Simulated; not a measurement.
# Pt4As8, PBE: a self-consistent calculation at fixed positions

Program: an electronic-structure code (development build), plane waves with its own PAW datasets. The cell matches entry 5910121 of the Crystallography Open Database, at 1.003 times its volume per atom.

## Input

Lengths are in Å, energies in eV and positions fractional. Keys for the starting density, mixing and convergence are left out.

```yaml
crystal:
  lattice:
    - [5.955334, 0.0, 0.0]
    - [0.0, 5.955334, 0.0]
    - [0.0, 0.0, 5.955334]
  atoms:
    - { symbol: Pt, position: [0.0, 0.0, 0.0] }
    - { symbol: Pt, position: [0.5, 0.0, 0.5] }
    - { symbol: Pt, position: [0.5, 0.5, 0.0] }
    - { symbol: Pt, position: [0.0, 0.5, 0.5] }
    - { symbol: As, position: [0.384, 0.384, 0.384] }
    - { symbol: As, position: [0.116, 0.616, 0.884] }
    - { symbol: As, position: [0.884, 0.116, 0.616] }
    - { symbol: As, position: [0.616, 0.884, 0.116] }
    - { symbol: As, position: [0.616, 0.616, 0.616] }
    - { symbol: As, position: [0.884, 0.384, 0.116] }
    - { symbol: As, position: [0.116, 0.884, 0.384] }
    - { symbol: As, position: [0.384, 0.116, 0.884] }
kpoints:
  mp_grid: { grid: [3, 3, 3], shift: [0.0, 0.0, 0.0] }
magnetization:
  spin_polarized: false
scf:
  occupations: { method: fermi_dirac }
  lower_state_search: "off"
hamiltonian:
  pseudopotentials: { kind: paw }
  xc: pbe
basis:
  ecutwfc: 420
```

## Result

- Free energy: -88946.9775 eV per cell, -7412.2481 eV per atom (its zero depends on the PAW datasets)
- Energy extrapolated to zero smearing: -88946.9663 eV per cell
- Valence electrons: 192
- k-points at the start of the run: 4
- Spin: not polarised

Electrons near each atom are the smooth valence density's integral over a sphere (radii in Å: Pt 1.40, As 1.40). The spheres may overlap, only waves up to 11 Å⁻¹ are summed, and the values aren't ionic charges.

| Atom | Electrons |
|---|---|
| Pt 1 | 17.30 |
| Pt 2 | 17.30 |
| Pt 3 | 17.30 |
| Pt 4 | 17.30 |
| As 5 | 14.31 |
| As 6 | 14.31 |
| As 7 | 14.31 |
| As 8 | 14.31 |
| As 9 | 14.31 |
| As 10 | 14.31 |
| As 11 | 14.31 |
| As 12 | 14.31 |

Long-wave Fourier components of the smooth valence density, as its integral over the cell times exp(-iG·r), in electrons:

| h k l | d, Å | Re | Im |
|---|---|---|---|
| 1 1 1 | 3.438 | 12.4 | 0.00 |
| 1 1 -1 | 3.438 | 12.4 | 0.00 |
| 1 -1 1 | 3.438 | 12.4 | 0.00 |
| 1 -1 -1 | 3.438 | 12.4 | 0.00 |
| 0 0 2 | 2.978 | 52.1 | 0.00 |
| 0 2 0 | 2.978 | 52.1 | 0.00 |
| 2 0 0 | 2.978 | 52.1 | 0.00 |
| 0 2 1 | 2.663 | 48.7 | 0.00 |
| 0 2 -1 | 2.663 | -48.7 | 0.00 |
| 1 0 2 | 2.663 | 48.7 | 0.00 |
| 1 0 -2 | 2.663 | -48.7 | 0.00 |
| 2 1 0 | 2.663 | 48.7 | 0.00 |
| 2 -1 0 | 2.663 | -48.7 | 0.00 |
| 1 1 2 | 2.431 | -33.9 | 0.00 |

This state isn't known to be the ground state.
